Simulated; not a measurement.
# ThCl6Cs2, r2SCAN with spin-orbit coupling: a self-consistent calculation at fixed positions

Program: an electronic-structure code (development build), plane waves with its own PAW datasets. The cell is strained, with displaced atoms. It was generated, and needn't be a real material.

## Input

Lengths are in Å, energies in eV and positions fractional. Keys for the starting density, mixing and convergence are left out.

```yaml
crystal:
  lattice:
    - [7.61075, -0.00825, -0.027234]
    - [-3.81252, 6.649679, 0.000777]
    - [-0.021597, -0.011758, 6.113606]
  atoms:
    - { symbol: Th, position: [0.004814, 0.008137, 0.006665] }
    - { symbol: Cl, position: [0.181904, 0.826619, 0.24918] }
    - { symbol: Cl, position: [0.184507, 0.357679, 0.242919] }
    - { symbol: Cl, position: [0.646588, 0.826734, 0.269046] }
    - { symbol: Cl, position: [0.825281, 0.180088, 0.735944] }
    - { symbol: Cl, position: [0.361508, 0.189763, 0.740287] }
    - { symbol: Cl, position: [0.821829, 0.643238, 0.739729] }
    - { symbol: Cs, position: [0.334978, 0.677854, 0.749472] }
    - { symbol: Cs, position: [0.668597, 0.323608, 0.256994] }
kpoints:
  mp_grid: { grid: [3, 3, 3], shift: [0.0, 0.0, 0.0] }
magnetization:
  noncollinear: true
  spin_orbit: true
scf:
  occupations: { method: gaussian, width: 0.0572 }
hamiltonian:
  pseudopotentials: { kind: paw_fr }
  xc: r2scan
basis:
  ecutwfc: 500
```

## Result

- Free energy: -31080.2391 eV per cell, -3453.3599 eV per atom (its zero depends on the PAW datasets)
- Energy extrapolated to zero smearing: -31080.2391 eV per cell
- Valence electrons: 72
- k-points at the start of the run: 14
- Spin: spinor wavefunctions, with every site's spin moment under 0.01 μB

Electrons near each atom are the smooth valence density's integral over a sphere (radii in Å: Th 1.40, Cl 1.28, Cs 1.40). The spheres may overlap, only waves up to 11 Å⁻¹ are summed, and the values aren't ionic charges.

| Atom | Electrons |
|---|---|
| Th 1 | 8.29 |
| Cl 2 | 6.22 |
| Cl 3 | 6.23 |
| Cl 4 | 6.20 |
| Cl 5 | 6.21 |
| Cl 6 | 6.20 |
| Cl 7 | 6.20 |
| Cs 8 | 6.67 |
| Cs 9 | 6.67 |

Long-wave Fourier components of the smooth valence density, as its integral over the cell times exp(-iG·r), in electrons:

| h k l | d, Å | Re | Im |
|---|---|---|---|
| 0 1 0 | 6.646 | 5.76 | -0.78 |
| 1 -1 0 | 6.611 | 4.78 | 0.27 |
| 1 0 0 | 6.598 | 4.85 | -0.18 |
| 0 0 1 | 6.114 | 6.48 | -0.28 |
| 0 1 -1 | 4.508 | 4.95 | 0.50 |
| 1 0 -1 | 4.503 | 8.70 | -1.41 |
| 1 -1 -1 | 4.498 | 4.85 | 0.25 |
| 0 1 1 | 4.491 | 7.36 | -1.35 |
| 1 -1 1 | 4.479 | 8.20 | 0.06 |
| 1 0 1 | 4.466 | 5.32 | -1.80 |
| 1 -2 0 | 3.833 | 5.25 | 1.08 |
| 1 1 0 | 3.825 | 5.48 | -0.12 |
| 2 -1 0 | 3.805 | 5.30 | -0.35 |
| 0 2 0 | 3.323 | -11.8 | 0.31 |

This state isn't known to be the ground state.
